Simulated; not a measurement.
# H8O2N2, r2SCAN: a self-consistent calculation at fixed positions

Program: an electronic-structure code (development build), plane waves with its own PAW datasets. The cell is a slab in vacuum. It was generated, and needn't be a real material.

## Input

Lengths are in Å, energies in eV and positions fractional. Keys for the starting density, mixing and convergence are left out.

```yaml
crystal:
  lattice:
    - [4.160595, 0.0, 0.0]
    - [2.352093, 7.9766, 0.0]
    - [0.0, 0.0, 19.40791488]
  atoms:
    - { symbol: H, position: [0.307236, 0.557746, 0.51110055] }
    - { symbol: H, position: [0.762175, 0.048722, 0.50426639] }
    - { symbol: H, position: [0.688405, 0.561483, 0.50776282] }
    - { symbol: H, position: [0.968113, 0.965853, 0.43796565] }
    - { symbol: H, position: [0.541642, 0.472273, 0.4453751] }
    - { symbol: H, position: [0.602322, 0.964391, 0.44029082] }
    - { symbol: H, position: [0.599795, 0.364366, 0.52597732] }
    - { symbol: H, position: [0.857753, 0.827974, 0.49968383] }
    - { symbol: O, position: [0.672694, 0.196319, 0.56203435] }
    - { symbol: O, position: [0.935528, 0.662008, 0.53300655] }
    - { symbol: "N", position: [0.528555, 0.490526, 0.49773724] }
    - { symbol: "N", position: [0.811295, 0.949391, 0.46950874] }
kpoints:
  mp_grid: { grid: [5, 3, 1], shift: [0.0, 0.0, 0.0] }
magnetization:
  spin_polarized: false
scf:
  occupations: { method: fermi_dirac, width: 0.035 }
  lower_state_search: "off"
hamiltonian:
  pseudopotentials: { kind: paw }
  xc: r2scan
efield:
  axis: 3
  dipole_correction: true
basis:
  ecutwfc: 500
```

## Result

- Free energy: -2028.0491 eV per cell, -169.0041 eV per atom (its zero depends on the PAW datasets)
- Energy extrapolated to zero smearing: -2028.0018 eV per cell
- Valence electrons: 30
- k-points at the start of the run: 8
- Spin: not polarised

Electrons near each atom are the smooth valence density's integral over a sphere (radii in Å: H 0.66, O 0.95, N 1.02). The spheres may overlap, only waves up to 11 Å⁻¹ are summed, and the values aren't ionic charges.

| Atom | Electrons |
|---|---|
| H 1 | 1.07 |
| H 2 | 0.91 |
| H 3 | 0.96 |
| H 4 | 1.14 |
| H 5 | 0.95 |
| H 6 | 0.97 |
| H 7 | 0.76 |
| H 8 | 0.78 |
| O 9 | 5.32 |
| O 10 | 5.45 |
| N 11 | 5.65 |
| N 12 | 5.70 |

Long-wave Fourier components of the smooth valence density, as its integral over the cell times exp(-iG·r), in electrons:

| h k l | d, Å | Re | Im |
|---|---|---|---|
| 0 0 1 | 19.408 | -28.8 | 2.00 |
| 0 0 2 | 9.704 | 25.5 | -3.63 |
| 0 1 0 | 7.977 | -1.58 | 1.40 |
| 0 1 1 | 7.378 | 3.31 | -2.81 |
| 0 1 -1 | 7.378 | 0.25 | -0.50 |
| 0 0 3 | 6.469 | -20.6 | 4.61 |
| 0 1 2 | 6.162 | -5.02 | 4.58 |
| 0 1 -2 | 6.162 | 0.34 | 0.11 |
| 0 1 3 | 5.024 | 6.27 | -6.44 |
| 0 1 -3 | 5.024 | -0.08 | -0.07 |
| 0 0 4 | 4.852 | 15.1 | -4.83 |
| 0 1 4 | 4.145 | -6.80 | 8.04 |
| 0 1 -4 | 4.145 | -0.94 | 0.14 |
| 1 1 0 | 4.058 | 5.31 | 12.2 |

This state isn't known to be the ground state.
